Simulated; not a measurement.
# Mo2P2O9, a composed functional: a self-consistent calculation at fixed positions

Program: an electronic-structure code (development build), plane waves with its own PAW datasets. The cell is a crystal's, with a point defect. It was generated, and needn't be a real material.

## Input

Lengths are in Å, energies in eV and positions fractional. Keys for the starting density, mixing and convergence are left out.

```yaml
crystal:
  lattice:
    - [3.534579, 3.666385, 0.010628]
    - [3.59354, -3.726911, 0.089061]
    - [3.244636, 0.04146, -6.525063]
  atoms:
    - { symbol: Mo, position: [0.73251, 0.247372, 0.491566] }
    - { symbol: Mo, position: [0.221826, 0.726345, 0.994221] }
    - { symbol: P, position: [0.866957, 0.628603, 0.78537] }
    - { symbol: P, position: [0.637935, 0.821102, 0.286635] }
    - { symbol: O, position: [0.060533, 0.383291, 0.264983] }
    - { symbol: O, position: [0.37166, 0.068763, 0.759403] }
    - { symbol: O, position: [0.895936, 0.868848, 0.587201] }
    - { symbol: O, position: [0.887006, 0.885169, 0.111238] }
    - { symbol: O, position: [0.090174, 0.534346, 0.855187] }
    - { symbol: O, position: [0.527146, 0.124494, 0.379197] }
    - { symbol: O, position: [0.813759, 0.381879, 0.711088] }
    - { symbol: O, position: [0.379496, 0.777344, 0.238392] }
    - { symbol: O, position: [0.522385, 0.52357, 0.467774] }
kpoints:
  mp_grid: { grid: [4, 4, 3], shift: [0.5, 0.0, 0.0] }
magnetization:
  spin_polarized: false
scf:
  occupations: { method: gaussian, width: 0.0852 }
  lower_state_search: "off"
hamiltonian:
  pseudopotentials: { kind: paw }
  xc: { exchange: r2scan, correlation: pbesol }
basis:
  ecutwfc: 500
```

## Result

- Free energy: -16597.1357 eV per cell, -1276.7027 eV per atom (its zero depends on the PAW datasets)
- Energy extrapolated to zero smearing: -16597.1240 eV per cell
- Valence electrons: 92
- k-points at the start of the run: 24
- Spin: not polarised

Electrons near each atom are the smooth valence density's integral over a sphere (radii in Å: Mo 1.40, P 1.39, O 0.95). The spheres may overlap, only waves up to 11 Å⁻¹ are summed, and the values aren't ionic charges.

| Atom | Electrons |
|---|---|
| Mo 1 | 13.73 |
| Mo 2 | 12.81 |
| P 3 | 8.61 |
| P 4 | 8.77 |
| O 5 | 5.69 |
| O 6 | 5.60 |
| O 7 | 5.87 |
| O 8 | 6.05 |
| O 9 | 6.12 |
| O 10 | 5.83 |
| O 11 | 5.92 |
| O 12 | 5.97 |
| O 13 | 5.92 |

Long-wave Fourier components of the smooth valence density, as its integral over the cell times exp(-iG·r), in electrons:

| h k l | d, Å | Re | Im |
|---|---|---|---|
| 0 0 1 | 6.569 | -7.80 | -1.44 |
| 0 1 0 | 4.908 | -3.45 | 6.43 |
| 1 0 0 | 4.793 | 2.49 | 5.50 |
| 0 1 1 | 4.712 | 2.38 | 18.4 |
| 1 0 1 | 4.696 | 11.2 | -16.1 |
| 1 -1 0 | 3.696 | -22.8 | -2.69 |
| 1 1 1 | 3.557 | -4.63 | -0.65 |
| 0 1 -1 | 3.443 | -4.58 | 24.2 |
| 1 0 -1 | 3.369 | 13.7 | -27.5 |
| 0 0 2 | 3.284 | 1.06 | 3.99 |
| 1 0 2 | 3.270 | 5.83 | -4.12 |
| 1 -1 1 | 3.250 | 9.70 | 0.77 |
| 0 1 2 | 3.246 | 7.03 | -5.15 |
| 1 1 0 | 3.213 | 6.97 | 6.11 |

This state isn't known to be the ground state.
